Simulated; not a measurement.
# Ba2OsCl6, a composed functional: a self-consistent calculation at fixed positions

Program: an electronic-structure code (development build), plane waves with its own PAW datasets. The cell is a known structure type with other elements put in, at an estimated volume. It was generated, and needn't be a real material.

## Input

Lengths are in Å, energies in eV and positions fractional. Keys for the starting density, mixing and convergence are left out.

```yaml
crystal:
  lattice:
    - [0.0, 4.9451768, 4.9451768]
    - [4.9451768, 0.0, 4.9451768]
    - [4.9451768, 4.9451768, 0.0]
  atoms:
    - { symbol: Ba, position: [0.25, 0.25, 0.25] }
    - { symbol: Ba, position: [0.75, 0.75, 0.75] }
    - { symbol: Os, position: [0.0, 0.0, 0.0] }
    - { symbol: Cl, position: [0.756, 0.244, 0.244] }
    - { symbol: Cl, position: [0.244, 0.756, 0.244] }
    - { symbol: Cl, position: [0.244, 0.756, 0.756] }
    - { symbol: Cl, position: [0.756, 0.244, 0.756] }
    - { symbol: Cl, position: [0.244, 0.244, 0.756] }
    - { symbol: Cl, position: [0.756, 0.756, 0.244] }
kpoints:
  mp_grid: { grid: [3, 3, 3], shift: [0.0, 0.0, 0.0] }
magnetization:
  spin_polarized: false
scf:
  occupations: { method: fermi_dirac }
  lower_state_search: "off"
hamiltonian:
  pseudopotentials: { kind: paw }
  xc: { exchange: { b88: 0.18, slater: 0.82 }, correlation: lyp }
basis:
  ecutwfc: 420
```

## Result

- Free energy: -28840.6062 eV per cell, -3204.5118 eV per atom (its zero depends on the PAW datasets)
- Energy extrapolated to zero smearing: -28840.6052 eV per cell
- Valence electrons: 78
- k-points at the start of the run: 4
- Spin: not polarised

Electrons near each atom are the smooth valence density's integral over a sphere (radii in Å: Ba 1.40, Os 1.40, Cl 1.28). The spheres may overlap, only waves up to 11 Å⁻¹ are summed, and the values aren't ionic charges.

| Atom | Electrons |
|---|---|
| Ba 1 | 7.23 |
| Ba 2 | 7.23 |
| Os 3 | 14.92 |
| Cl 4 | 6.20 |
| Cl 5 | 6.20 |
| Cl 6 | 6.20 |
| Cl 7 | 6.20 |
| Cl 8 | 6.20 |
| Cl 9 | 6.20 |

Long-wave Fourier components of the smooth valence density, as its integral over the cell times exp(-iG·r), in electrons:

| h k l | d, Å | Re | Im |
|---|---|---|---|
| 0 0 1 | 5.710 | 14.8 | 0.00 |
| 0 1 0 | 5.710 | 14.8 | 0.00 |
| 1 0 0 | 5.710 | 14.8 | 0.00 |
| 1 1 1 | 5.710 | 14.8 | 0.00 |
| 0 1 1 | 4.945 | 11.3 | 0.00 |
| 1 0 1 | 4.945 | 11.3 | 0.00 |
| 1 1 0 | 4.945 | 11.3 | 0.00 |
| 0 1 -1 | 3.497 | 10.6 | 0.00 |
| 1 0 -1 | 3.497 | 10.6 | 0.00 |
| 1 1 2 | 3.497 | 10.6 | 0.00 |
| 1 2 1 | 3.497 | 10.6 | 0.00 |
| 1 -1 0 | 3.497 | 10.6 | 0.00 |
| 2 1 1 | 3.497 | 10.6 | 0.00 |
| 0 1 2 | 2.982 | 8.79 | 0.00 |

This state isn't known to be the ground state.
